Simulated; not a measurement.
# WCl6, r2SCAN: a self-consistent calculation at fixed positions

Program: an electronic-structure code (development build), plane waves with its own PAW datasets. The cell matches entry 1537510 of the Crystallography Open Database, at 0.995 times its volume per atom.

## Input

Lengths are in Å, energies in eV and positions fractional. Keys for the starting density, mixing and convergence are left out.

```yaml
crystal:
  lattice:
    - [3.03852, 5.262868, 0.0]
    - [-3.03852, 5.262868, 0.0]
    - [-3.03852, 1.754286, 5.54999]
  atoms:
    - { symbol: W, position: [0.0, 0.0, 0.0] }
    - { symbol: Cl, position: [0.375, 0.84, 0.24] }
    - { symbol: Cl, position: [0.785, 0.135, 0.24] }
    - { symbol: Cl, position: [0.08, 0.545, 0.24] }
    - { symbol: Cl, position: [0.625, 0.16, 0.76] }
    - { symbol: Cl, position: [0.215, 0.865, 0.76] }
    - { symbol: Cl, position: [0.92, 0.455, 0.76] }
kpoints:
  mp_grid: { grid: [4, 4, 3], shift: [0.0, 0.5, 0.5] }
magnetization:
  spin_polarized: false
scf:
  occupations: { method: cold, width: 0.0376 }
  lower_state_search: "off"
hamiltonian:
  pseudopotentials: { kind: paw }
  xc: r2scan
basis:
  ecutwfc: 500
```

## Result

- Free energy: -16905.4691 eV per cell, -2415.0670 eV per atom (its zero depends on the PAW datasets)
- Energy extrapolated to zero smearing: -16905.4691 eV per cell
- Valence electrons: 56
- k-points at the start of the run: 24
- Spin: not polarised

Electrons near each atom are the smooth valence density's integral over a sphere (radii in Å: W 1.40, Cl 1.28). The spheres may overlap, only waves up to 11 Å⁻¹ are summed, and the values aren't ionic charges.

| Atom | Electrons |
|---|---|
| W 1 | 12.84 |
| Cl 2 | 6.30 |
| Cl 3 | 6.30 |
| Cl 4 | 6.30 |
| Cl 5 | 6.30 |
| Cl 6 | 6.30 |
| Cl 7 | 6.30 |

Long-wave Fourier components of the smooth valence density, as its integral over the cell times exp(-iG·r), in electrons:

| h k l | d, Å | Re | Im |
|---|---|---|---|
| 0 0 1 | 5.550 | 13.3 | 0.00 |
| 0 1 1 | 5.018 | 14.8 | 0.00 |
| 1 0 0 | 5.018 | 14.8 | 0.00 |
| 1 1 0 | 5.018 | 14.8 | 0.00 |
| 0 1 0 | 4.449 | 12.3 | 0.00 |
| 1 0 -1 | 4.449 | 12.3 | 0.00 |
| 1 1 1 | 4.449 | 12.3 | 0.00 |
| 1 0 1 | 3.265 | 6.23 | 0.00 |
| 0 1 2 | 3.265 | 6.23 | 0.00 |
| 1 1 -1 | 3.265 | 6.23 | 0.00 |
| 1 2 1 | 3.038 | -2.63 | 0.00 |
| 1 -1 -1 | 3.038 | -2.63 | 0.00 |
| 2 1 0 | 3.038 | -2.63 | 0.00 |
| 0 1 -1 | 2.814 | 4.25 | 0.00 |

This state isn't known to be the ground state.
